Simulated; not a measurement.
# BrCu, a composed functional: a self-consistent calculation at fixed positions

Program: an electronic-structure code (development build), plane waves with its own PAW datasets. The cell is a known structure type with other elements put in, at an estimated volume. It was generated, and needn't be a real material.

## Input

Lengths are in Å, energies in eV and positions fractional. Keys for the starting density, mixing and convergence are left out.

```yaml
crystal:
  lattice:
    - [3.484326, 0.0, 0.0]
    - [0.0, 3.484326, 0.0]
    - [0.0, 0.0, 3.484326]
  atoms:
    - { symbol: Br, position: [0.0, 0.0, 0.0] }
    - { symbol: Cu, position: [0.5, 0.5, 0.5] }
kpoints:
  mp_grid: { grid: [5, 5, 5], shift: [0.5, 0.5, 0.5] }
magnetization:
  spin_polarized: false
scf:
  occupations: { method: gaussian, width: 0.1327 }
  lower_state_search: "off"
hamiltonian:
  pseudopotentials: { kind: paw }
  xc: { exchange: r2scan, correlation: pbesol }
basis:
  ecutwfc: 500
```

## Result

- Free energy: -9434.6279 eV per cell, -4717.3139 eV per atom (its zero depends on the PAW datasets)
- Energy extrapolated to zero smearing: -9434.6279 eV per cell
- Valence electrons: 26
- k-points at the start of the run: 10
- Spin: not polarised

Electrons near each atom are the smooth valence density's integral over a sphere (radii in Å: Br 1.40, Cu 1.40). The spheres may overlap, only waves up to 11 Å⁻¹ are summed, and the values aren't ionic charges.

| Atom | Electrons |
|---|---|
| Br 1 | 6.03 |
| Cu 2 | 17.89 |

Long-wave Fourier components of the smooth valence density, as the integral over the cell of the density times exp(-iG·r), in electrons:

| h k l | d, Å | Re | Im |
|---|---|---|---|
| 0 0 1 | 3.484 | -11.8 | 0.00 |
| 0 1 0 | 3.484 | -11.8 | 0.00 |
| 1 0 0 | 3.484 | -11.8 | 0.00 |
| 0 1 1 | 2.464 | 15.1 | 0.00 |
| 0 1 -1 | 2.464 | 15.1 | 0.00 |
| 1 0 1 | 2.464 | 15.1 | 0.00 |
| 1 0 -1 | 2.464 | 15.1 | 0.00 |
| 1 1 0 | 2.464 | 15.1 | 0.00 |
| 1 -1 0 | 2.464 | 15.1 | 0.00 |
| 1 1 1 | 2.012 | -10.9 | 0.00 |
| 1 1 -1 | 2.012 | -10.9 | 0.00 |
| 1 -1 1 | 2.012 | -10.9 | 0.00 |
| 1 -1 -1 | 2.012 | -10.9 | 0.00 |
| 0 0 2 | 1.742 | 10.5 | 0.00 |

This state isn't known to be the ground state.
